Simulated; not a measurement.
# Fe2O2Br2, PBE +U: a self-consistent calculation at fixed positions

Program: an electronic-structure code (development build), plane waves with its own PAW datasets. The cell is a known structure type with other elements put in, then strained and with its atoms displaced. It was generated, and needn't be a real material.

## Input

Lengths are in Å, energies in eV and positions fractional. Keys for the starting density, mixing and convergence are left out.

```yaml
crystal:
  lattice:
    - [3.888869, -0.003715, -0.001572]
    - [-0.003269, 3.427459, -0.012175]
    - [-0.003206, -0.028223, 7.899957]
  atoms:
    - { symbol: Fe, position: [0.000294, 0.486327, 0.091166] }
    - { symbol: Fe, position: [0.485772, 0.026023, 0.906268] }
    - { symbol: O, position: [0.9957, 0.994603, 0.913663] }
    - { symbol: O, position: [0.494795, 0.483114, 0.079701] }
    - { symbol: Br, position: [0.011766, 0.997165, 0.310627] }
    - { symbol: Br, position: [0.486346, 0.512549, 0.710018] }
kpoints:
  mp_grid: { grid: [5, 5, 3], shift: [0.5, 0.5, 0.0] }
magnetization:
  spin_polarized: true
scf:
  occupations: { method: fermi_dirac }
hamiltonian:
  pseudopotentials: { kind: paw }
  xc: pbe
  hubbard:
    projectors: all-electron-ortho-atomic
    sites: [{ species: Fe, l: d, u: 4.89, j: 0.95 }]
total_charge: 2
basis:
  ecutwfc: 420
```

## Result

- Free energy: -15669.5349 eV per cell, -2611.5892 eV per atom (its zero depends on the PAW datasets)
- Energy extrapolated to zero smearing: -15669.4638 eV per cell
- Valence electrons: 56
- k-points at the start of the run: 38
- Spin: collinear
- Total spin moment of the cell: about 8.0 μB

Electrons near each atom are the smooth valence density's integral over a sphere (radii in Å: Fe 1.40, O 0.95, Br 1.40). The spheres may overlap, only waves up to 11 Å⁻¹ are summed, and the values aren't ionic charges. The spin moments are the program's own, from other spheres that don't overlap.

| Atom | Electrons | Spin moment, μB |
|---|---|---|
| Fe 1 | 15.42 | 3.60 |
| Fe 2 | 15.68 | 3.43 |
| O 3 | 5.56 | 0.17 |
| O 4 | 5.58 | 0.12 |
| Br 5 | 5.74 | -0.11 |
| Br 6 | 5.87 | -0.02 |

Long-wave Fourier components of the smooth valence density, as its integral over the cell times exp(-iG·r), in electrons:

| h k l | d, Å | Re | Im |
|---|---|---|---|
| 0 0 1 | 7.900 | 31.0 | 0.66 |
| 0 0 2 | 3.950 | 8.49 | 1.24 |
| 1 0 0 | 3.889 | 0.05 | -1.80 |
| 1 0 -1 | 3.490 | -0.88 | 14.0 |
| 1 0 1 | 3.488 | 0.10 | -15.6 |
| 0 1 0 | 3.427 | -0.09 | -2.99 |
| 0 1 -1 | 3.152 | -0.64 | -13.9 |
| 0 1 1 | 3.136 | -0.61 | 8.46 |
| 1 0 -2 | 2.772 | -0.30 | 9.74 |
| 1 0 2 | 2.770 | 1.04 | -9.94 |
| 0 0 3 | 2.633 | -0.38 | -0.73 |
| 0 1 -2 | 2.598 | -0.62 | -29.0 |
| 0 1 2 | 2.580 | 0.01 | 26.1 |
| 1 -1 0 | 2.574 | -8.14 | -1.83 |

This state isn't known to be the ground state.
